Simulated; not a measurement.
# Cl4Cs2Mn, PBE: a self-consistent calculation at fixed positions

Program: an electronic-structure code (development build), plane waves with its own PAW datasets. The cell is a known structure type with other elements put in, then strained and with its atoms displaced. It was generated, and needn't be a real material.

## Input

Lengths are in Å, energies in eV and positions fractional. Keys for the starting density, mixing and convergence are left out.

```yaml
crystal:
  lattice:
    - [-0.04219, 4.947339, -0.07184]
    - [5.105998, -0.04219, -0.014651]
    - [2.555316, 2.567377, -8.191819]
  atoms:
    - { symbol: Cl, position: [0.139801, 0.154804, 0.691145] }
    - { symbol: Cl, position: [0.851286, 0.895298, 0.31744] }
    - { symbol: Cs, position: [0.315779, 0.332703, 0.322797] }
    - { symbol: Cs, position: [0.640522, 0.655191, 0.710313] }
    - { symbol: Cl, position: [0.523334, 0.048342, 0.9789] }
    - { symbol: Cl, position: [0.007388, 0.50907, 0.98724] }
    - { symbol: Mn, position: [0.995628, 0.049829, 0.011838] }
kpoints:
  mp_grid: { grid: [4, 4, 3], shift: [0.5, 0.0, 0.0] }
magnetization:
  spin_polarized: false
scf:
  occupations: { method: fermi_dirac }
  lower_state_search: "off"
hamiltonian:
  pseudopotentials: { kind: paw }
  xc: pbe
basis:
  ecutwfc: 420
```

## Result

- Free energy: -19566.5409 eV per cell, -2795.2201 eV per atom (its zero depends on the PAW datasets)
- Energy extrapolated to zero smearing: -19566.3933 eV per cell
- Valence electrons: 61
- k-points at the start of the run: 24
- Spin: not polarised

Electrons near each atom are the smooth valence density's integral over a sphere (radii in Å: Cl 1.28, Cs 1.40, Mn 1.40). The spheres may overlap, only waves up to 11 Å⁻¹ are summed, and the values aren't ionic charges.

| Atom | Electrons |
|---|---|
| Cl 1 | 6.22 |
| Cl 2 | 6.22 |
| Cs 3 | 6.71 |
| Cs 4 | 6.71 |
| Cl 5 | 6.23 |
| Cl 6 | 6.25 |
| Mn 7 | 14.14 |

Long-wave Fourier components of the smooth valence density, as its integral over the cell times exp(-iG·r), in electrons:

| h k l | d, Å | Re | Im |
|---|---|---|---|
| 0 0 1 | 8.146 | 16.7 | 1.03 |
| 0 1 1 | 4.880 | 9.07 | -6.24 |
| 0 1 0 | 4.863 | 13.2 | -6.67 |
| 1 0 1 | 4.770 | 11.0 | -0.56 |
| 1 0 0 | 4.695 | 13.5 | 0.27 |
| 0 0 2 | 4.073 | 7.21 | 2.10 |
| 0 1 2 | 3.731 | 9.44 | -5.31 |
| 1 0 2 | 3.710 | 10.5 | -1.76 |
| 0 1 -1 | 3.708 | 10.6 | -1.74 |
| 1 0 -1 | 3.605 | 10.7 | 3.28 |
| 1 -1 0 | 3.583 | 18.7 | 5.53 |
| 1 1 1 | 3.522 | 18.3 | -3.32 |
| 1 -1 1 | 3.300 | -2.15 | 1.04 |
| 1 1 2 | 3.263 | -4.39 | -3.16 |

This state isn't known to be the ground state.
